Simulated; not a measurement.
# FeSnCu2S4, r2SCAN: a self-consistent calculation at fixed positions

Program: an electronic-structure code (development build), plane waves with its own PAW datasets. The cell matches entry 1011151 of the Crystallography Open Database, at 1.021 times its volume per atom.

## Input

Lengths are in Å, energies in eV and positions fractional. Keys for the starting density, mixing and convergence are left out.

```yaml
crystal:
  lattice:
    - [-2.74878319, 2.74878319, 5.39939555]
    - [2.74878319, -2.74878319, 5.39939555]
    - [2.74878319, 2.74878319, -5.39939555]
  atoms:
    - { symbol: Fe, position: [0.0, 0.0, 0.0] }
    - { symbol: Sn, position: [0.5, 0.5, 0.0] }
    - { symbol: Cu, position: [0.25, 0.75, 0.5] }
    - { symbol: Cu, position: [0.75, 0.25, 0.5] }
    - { symbol: S, position: [0.377, 0.377, 0.49] }
    - { symbol: S, position: [0.623, 0.113, 0.0] }
    - { symbol: S, position: [0.887, 0.887, 0.51] }
    - { symbol: S, position: [0.113, 0.623, 0.0] }
kpoints:
  mp_grid: { grid: [4, 4, 5], shift: [0.5, 0.5, 0.0] }
magnetization:
  spin_polarized: true
scf:
  occupations: { method: cold, width: 0.0239 }
hamiltonian:
  pseudopotentials: { kind: paw }
  xc: r2scan
basis:
  ecutwfc: 500
```

## Result

- Free energy: -27413.9885 eV per cell, -3426.7486 eV per atom (its zero depends on the PAW datasets)
- Energy extrapolated to zero smearing: -27413.9885 eV per cell
- Valence electrons: 92
- k-points at the start of the run: 26
- Spin: collinear
- Total spin moment of the cell: about 4.0 μB

Electrons near each atom are the smooth valence density's integral over a sphere (radii in Å: Fe 1.40, Sn 1.40, Cu 1.40, S 1.32). The spheres may overlap, only waves up to 11 Å⁻¹ are summed, and the values aren't ionic charges. The spin moments are the program's own, from other spheres that don't overlap.

| Atom | Electrons | Spin moment, μB |
|---|---|---|
| Fe 1 | 15.30 | 3.31 |
| Sn 2 | 12.31 | 0.00 |
| Cu 3 | 18.71 | 0.07 |
| Cu 4 | 18.71 | 0.07 |
| S 5 | 5.46 | 0.05 |
| S 6 | 5.46 | 0.05 |
| S 7 | 5.46 | 0.05 |
| S 8 | 5.46 | 0.05 |

Long-wave Fourier components of the smooth valence density, as its integral over the cell times exp(-iG·r), in electrons:

| h k l | d, Å | Re | Im |
|---|---|---|---|
| 1 1 -1 | 5.399 | -10.8 | 0.00 |
| 0 1 0 | 4.899 | 3.23 | 0.00 |
| 0 1 -1 | 4.899 | 3.23 | 0.00 |
| 1 0 0 | 4.899 | 3.23 | 0.00 |
| 1 0 -1 | 4.899 | 3.23 | 0.00 |
| 0 0 1 | 3.887 | -9.67 | 0.00 |
| 1 -1 0 | 3.887 | -9.67 | 0.00 |
| 2 0 -1 | 3.155 | 49.8 | -11.4 |
| 0 2 -1 | 3.155 | 49.8 | -11.4 |
| 1 1 0 | 3.155 | 49.8 | 11.4 |
| 1 1 -2 | 3.155 | 49.8 | 11.4 |
| 1 2 -2 | 3.011 | 2.99 | 0.00 |
| 1 2 -1 | 3.011 | 3.00 | 0.00 |
| 2 1 -2 | 3.011 | 2.99 | 0.00 |

This state isn't known to be the ground state.
